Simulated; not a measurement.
# Nd2Fe4, r2SCAN: a self-consistent calculation at fixed positions

Program: an electronic-structure code (development build), plane waves with its own PAW datasets. The cell is a known structure type with other elements put in, then strained and with its atoms displaced. It was generated, and needn't be a real material.

## Input

Lengths are in Å, energies in eV and positions fractional. Keys for the starting density, mixing and convergence are left out.

```yaml
crystal:
  lattice:
    - [-0.078612, 4.000309, 3.990272]
    - [3.856449, 0.01065, 3.901011]
    - [3.788847, 3.843444, 0.078253]
  atoms:
    - { symbol: Nd, position: [0.955836, 0.033059, 0.999074] }
    - { symbol: Nd, position: [0.263248, 0.203068, 0.310094] }
    - { symbol: Fe, position: [0.631199, 0.592846, 0.692691] }
    - { symbol: Fe, position: [0.115938, 0.60375, 0.700987] }
    - { symbol: Fe, position: [0.690378, 0.536978, 0.091148] }
    - { symbol: Fe, position: [0.575922, 0.135805, 0.686493] }
kpoints:
  mp_grid: { grid: [4, 4, 4], shift: [0.5, 0.0, 0.5] }
magnetization:
  spin_polarized: false
scf:
  occupations: { method: fermi_dirac }
  lower_state_search: standard
hamiltonian:
  pseudopotentials: { kind: paw }
  xc: r2scan
basis:
  ecutwfc: 500
```

## Result

- Free energy: -32622.6430 eV per cell, -5437.1072 eV per atom (its zero depends on the PAW datasets)
- Energy extrapolated to zero smearing: -32622.1984 eV per cell
- Valence electrons: 92
- k-points at the start of the run: 32
- Spin: not polarised

Electrons near each atom are the smooth valence density's integral over a sphere (radii in Å: Nd 1.40, Fe 1.40). The spheres may overlap, only waves up to 11 Å⁻¹ are summed, and the values aren't ionic charges.

| Atom | Electrons |
|---|---|
| Nd 1 | 11.68 |
| Nd 2 | 11.57 |
| Fe 3 | 15.62 |
| Fe 4 | 15.51 |
| Fe 5 | 15.77 |
| Fe 6 | 15.42 |

Long-wave Fourier components of the smooth valence density, as the integral over the cell of the density times exp(-iG·r), in electrons:

| h k l | d, Å | Re | Im |
|---|---|---|---|
| 1 0 0 | 4.621 | -7.73 | 13.0 |
| 1 1 1 | 4.498 | -5.63 | -10.1 |
| 0 1 0 | 4.484 | -14.4 | -2.58 |
| 0 0 1 | 4.381 | 3.23 | 22.1 |
| 1 0 1 | 3.912 | 1.61 | 6.32 |
| 1 1 0 | 3.904 | -1.40 | -1.51 |
| 0 1 1 | 3.860 | -10.7 | -4.89 |
| 2 1 1 | 2.824 | 12.0 | 7.61 |
| 1 -1 0 | 2.800 | 6.42 | -14.3 |
| 1 0 -1 | 2.747 | 11.2 | 15.1 |
| 1 2 1 | 2.743 | 7.32 | 9.83 |
| 0 1 -1 | 2.706 | 6.98 | 7.85 |
| 1 1 2 | 2.697 | 9.96 | -14.3 |
| 2 0 1 | 2.409 | 20.3 | 19.9 |

This state isn't known to be the ground state. Spin polarisation was switched off, and a magnetic state may lie much lower.
